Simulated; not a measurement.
# Pt4Sb4PbF3Rb, PBE: a self-consistent calculation at fixed positions

Program: an electronic-structure code (development build), plane waves with its own PAW datasets. The cell is a stack of two films. It was generated, and needn't be a real material.

## Input

Lengths are in Å, energies in eV and positions fractional. Keys for the starting density, mixing and convergence are left out.

```yaml
crystal:
  lattice:
    - [4.212023, -0.017435, -0.029504]
    - [-0.02007, 5.034111, -0.03698]
    - [-0.082089, -0.089379, 11.912468]
  atoms:
    - { symbol: Pt, position: [0.860525, 0.748448, 0.053018] }
    - { symbol: Pt, position: [0.430254, 0.750773, 0.343866] }
    - { symbol: Pt, position: [0.893904, 0.256409, 0.015222] }
    - { symbol: Pt, position: [0.311947, 0.247175, 0.341308] }
    - { symbol: Sb, position: [0.367779, 0.974925, 0.14133] }
    - { symbol: Sb, position: [0.962178, 0.005468, 0.435902] }
    - { symbol: Sb, position: [0.927625, 0.482563, 0.250106] }
    - { symbol: Sb, position: [0.327604, 0.482871, 0.544514] }
    - { symbol: Pb, position: [0.582642, 0.531814, 0.867996] }
    - { symbol: F, position: [0.090179, 0.465093, 0.865814] }
    - { symbol: F, position: [0.536363, 0.02583, 0.878671] }
    - { symbol: F, position: [0.557289, 0.513382, 0.67525] }
    - { symbol: Rb, position: [0.071007, 0.960138, 0.666761] }
kpoints:
  mp_grid: { grid: [4, 4, 2], shift: [0.5, 0.0, 0.5] }
magnetization:
  spin_polarized: false
scf:
  occupations: { method: fermi_dirac }
  lower_state_search: "off"
hamiltonian:
  pseudopotentials: { kind: paw }
  xc: pbe
basis:
  ecutwfc: 420
```

## Result

- Free energy: -93623.3850 eV per cell, -7201.7988 eV per atom (its zero depends on the PAW datasets)
- Energy extrapolated to zero smearing: -93623.3253 eV per cell
- Valence electrons: 176
- k-points at the start of the run: 16
- Spin: not polarised

Electrons near each atom are the smooth valence density's integral over a sphere (radii in Å: Pt 1.40, Sb 1.40, Pb 1.40, F 0.96, Rb 1.40). The spheres may overlap, only waves up to 11 Å⁻¹ are summed, and the values aren't ionic charges.

| Atom | Electrons |
|---|---|
| Pt 1 | 17.27 |
| Pt 2 | 17.36 |
| Pt 3 | 17.10 |
| Pt 4 | 17.79 |
| Sb 5 | 13.19 |
| Sb 6 | 13.60 |
| Sb 7 | 13.42 |
| Sb 8 | 13.58 |
| Pb 9 | 12.21 |
| F 10 | 6.78 |
| F 11 | 6.65 |
| F 12 | 6.83 |
| Rb 13 | 7.60 |

Long-wave Fourier components of the smooth valence density, as its integral over the cell times exp(-iG·r), in electrons:

| h k l | d, Å | Re | Im |
|---|---|---|---|
| 0 0 1 | 11.911 | 7.92 | -30.4 |
| 0 0 2 | 5.955 | 11.0 | 19.3 |
| 0 1 0 | 5.034 | -10.9 | 0.73 |
| 0 1 -1 | 4.662 | -1.76 | 13.9 |
| 0 1 1 | 4.612 | 2.20 | -12.8 |
| 1 0 0 | 4.212 | 0.32 | -7.36 |
| 1 0 -1 | 3.988 | 22.6 | 38.0 |
| 0 0 3 | 3.970 | 20.6 | -3.10 |
| 1 0 1 | 3.953 | 1.60 | 25.8 |
| 0 1 -2 | 3.873 | 0.03 | 1.39 |
| 0 1 2 | 3.816 | 17.3 | -8.52 |
| 1 0 -2 | 3.462 | 11.4 | 25.8 |
| 1 0 2 | 3.416 | 23.9 | -0.33 |
| 1 -1 0 | 3.243 | 12.1 | 5.90 |

This state isn't known to be the ground state.
